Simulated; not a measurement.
# S8Mg2Sc4, r2SCAN: a self-consistent calculation at fixed positions

Program: an electronic-structure code (development build), plane waves with its own PAW datasets. The cell is strained, with displaced atoms. It was generated, and needn't be a real material.

## Input

Lengths are in Å, energies in eV and positions fractional. Keys for the starting density, mixing and convergence are left out.

```yaml
crystal:
  lattice:
    - [0.01951, 5.556961, 5.408291]
    - [5.633288, 0.099827, 5.327975]
    - [5.688548, 5.531904, 0.044567]
  atoms:
    - { symbol: S, position: [0.387723, 0.377827, 0.385485] }
    - { symbol: S, position: [0.395888, 0.86622, 0.872163] }
    - { symbol: S, position: [0.375046, 0.381295, 0.856054] }
    - { symbol: S, position: [0.869805, 0.397098, 0.870375] }
    - { symbol: S, position: [0.855984, 0.377976, 0.382922] }
    - { symbol: S, position: [0.86916, 0.871644, 0.873192] }
    - { symbol: S, position: [0.389548, 0.854197, 0.380379] }
    - { symbol: S, position: [0.87518, 0.864613, 0.391478] }
    - { symbol: Mg, position: [0.984643, 0.017364, 0.996592] }
    - { symbol: Mg, position: [0.262564, 0.242861, 0.247518] }
    - { symbol: Sc, position: [0.625736, 0.624745, 0.620523] }
    - { symbol: Sc, position: [0.131985, 0.625495, 0.625922] }
    - { symbol: Sc, position: [0.623409, 0.629234, 0.118185] }
    - { symbol: Sc, position: [0.615842, 0.113419, 0.636341] }
kpoints:
  mp_grid: { grid: [3, 3, 3], shift: [0.5, 0.5, 0.0] }
magnetization:
  spin_polarized: false
scf:
  occupations: { method: fermi_dirac, width: 0.0668 }
  lower_state_search: "off"
hamiltonian:
  pseudopotentials: { kind: paw }
  xc: r2scan
basis:
  ecutwfc: 500
```

## Result

- Free energy: -19689.6362 eV per cell, -1406.4026 eV per atom (its zero depends on the PAW datasets)
- Energy extrapolated to zero smearing: -19689.6362 eV per cell
- Valence electrons: 112
- k-points at the start of the run: 14
- Spin: not polarised

Electrons near each atom are the smooth valence density's integral over a sphere (radii in Å: S 1.32, Mg 1.40, Sc 1.40). The spheres may overlap, only waves up to 11 Å⁻¹ are summed, and the values aren't ionic charges.

| Atom | Electrons |
|---|---|
| S 1 | 5.39 |
| S 2 | 5.41 |
| S 3 | 5.40 |
| S 4 | 5.42 |
| S 5 | 5.35 |
| S 6 | 5.39 |
| S 7 | 5.42 |
| S 8 | 5.38 |
| Mg 9 | 8.95 |
| Mg 10 | 8.89 |
| Sc 11 | 9.31 |
| Sc 12 | 9.33 |
| Sc 13 | 9.34 |
| Sc 14 | 9.35 |

Long-wave Fourier components of the smooth valence density, as the integral over the cell of the density times exp(-iG·r), in electrons:

| h k l | d, Å | Re | Im |
|---|---|---|---|
| 1 1 1 | 6.406 | -6.06 | -6.13 |
| 1 0 0 | 6.378 | -7.38 | 6.28 |
| 0 0 1 | 6.333 | -5.06 | 6.53 |
| 0 1 0 | 6.251 | -4.99 | 5.63 |
| 0 1 1 | 5.651 | 0.39 | -1.21 |
| 1 0 1 | 5.493 | 0.66 | 1.49 |
| 1 1 0 | 5.345 | -1.03 | 0.12 |
| 1 1 2 | 3.966 | 15.7 | -1.35 |
| 1 -1 0 | 3.912 | 15.4 | 1.39 |
| 1 0 -1 | 3.896 | 15.5 | 0.95 |
| 2 1 1 | 3.876 | 15.6 | 2.04 |
| 1 2 1 | 3.870 | 15.6 | -1.18 |
| 0 1 -1 | 3.787 | 15.5 | -1.06 |
| 1 2 2 | 3.394 | 17.9 | -16.1 |

This state isn't known to be the ground state.
